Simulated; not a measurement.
# Rh4Ni2Sc2, r2SCAN: a self-consistent calculation at fixed positions

Program: an electronic-structure code (development build), plane waves with its own PAW datasets. The cell is a known structure type with other elements put in, then strained and with its atoms displaced. It was generated, and needn't be a real material.

## Input

Lengths are in Å, energies in eV and positions fractional. Keys for the starting density, mixing and convergence are left out.

```yaml
crystal:
  lattice:
    - [3.74111, 0.06945, 0.049633]
    - [1.788392, -4.27039, -0.040011]
    - [-0.079509, -0.087781, -5.989315]
  atoms:
    - { symbol: Rh, position: [0.3437, 0.225603, 0.071211] }
    - { symbol: Rh, position: [0.604222, 0.76029, 0.575285] }
    - { symbol: Rh, position: [0.670641, 0.699993, 0.946842] }
    - { symbol: Rh, position: [0.323621, 0.277547, 0.450513] }
    - { symbol: Ni, position: [0.26908, 0.536361, 0.742079] }
    - { symbol: Ni, position: [0.802569, 0.394641, 0.274899] }
    - { symbol: Sc, position: [0.90704, 0.186899, 0.78356] }
    - { symbol: Sc, position: [0.10901, 0.817496, 0.261407] }
kpoints:
  mp_grid: { grid: [5, 4, 3], shift: [0.5, 0.0, 0.0] }
magnetization:
  spin_polarized: false
scf:
  occupations: { method: gaussian, width: 0.105 }
  lower_state_search: "off"
hamiltonian:
  pseudopotentials: { kind: paw }
  xc: r2scan
basis:
  ecutwfc: 500
```

## Result

- Free energy: -41629.4191 eV per cell, -5203.6774 eV per atom (its zero depends on the PAW datasets)
- Energy extrapolated to zero smearing: -41629.3965 eV per cell
- Valence electrons: 126
- k-points at the start of the run: 31
- Spin: not polarised

Electrons near each atom are the smooth valence density's integral over a sphere (radii in Å: Rh 1.40, Ni 1.38, Sc 1.40). The spheres may overlap, only waves up to 11 Å⁻¹ are summed, and the values aren't ionic charges.

| Atom | Electrons |
|---|---|
| Rh 1 | 17.13 |
| Rh 2 | 17.19 |
| Rh 3 | 17.15 |
| Rh 4 | 17.48 |
| Ni 5 | 19.18 |
| Ni 6 | 19.05 |
| Sc 7 | 10.30 |
| Sc 8 | 10.16 |

Long-wave Fourier components of the smooth valence density, as its integral over the cell times exp(-iG·r), in electrons:

| h k l | d, Å | Re | Im |
|---|---|---|---|
| 0 0 1 | 5.986 | -2.04 | 0.68 |
| 0 1 0 | 4.301 | -24.5 | -6.48 |
| 0 1 1 | 3.542 | -14.9 | -4.12 |
| 1 0 0 | 3.476 | -12.7 | -4.16 |
| 0 1 -1 | 3.446 | 19.2 | 4.09 |
| 1 1 0 | 3.383 | -14.3 | -6.36 |
| 1 0 -1 | 3.053 | -3.78 | 11.3 |
| 0 0 2 | 2.993 | -8.50 | 2.20 |
| 1 0 1 | 2.960 | 8.08 | -3.39 |
| 1 1 -1 | 2.960 | 7.72 | -2.67 |
| 1 1 1 | 2.930 | -10.7 | -0.75 |
| 0 1 2 | 2.491 | 19.1 | -1.48 |
| 0 1 -2 | 2.424 | 10.7 | 8.01 |
| 1 -1 0 | 2.317 | 13.3 | 5.78 |

This state isn't known to be the ground state.
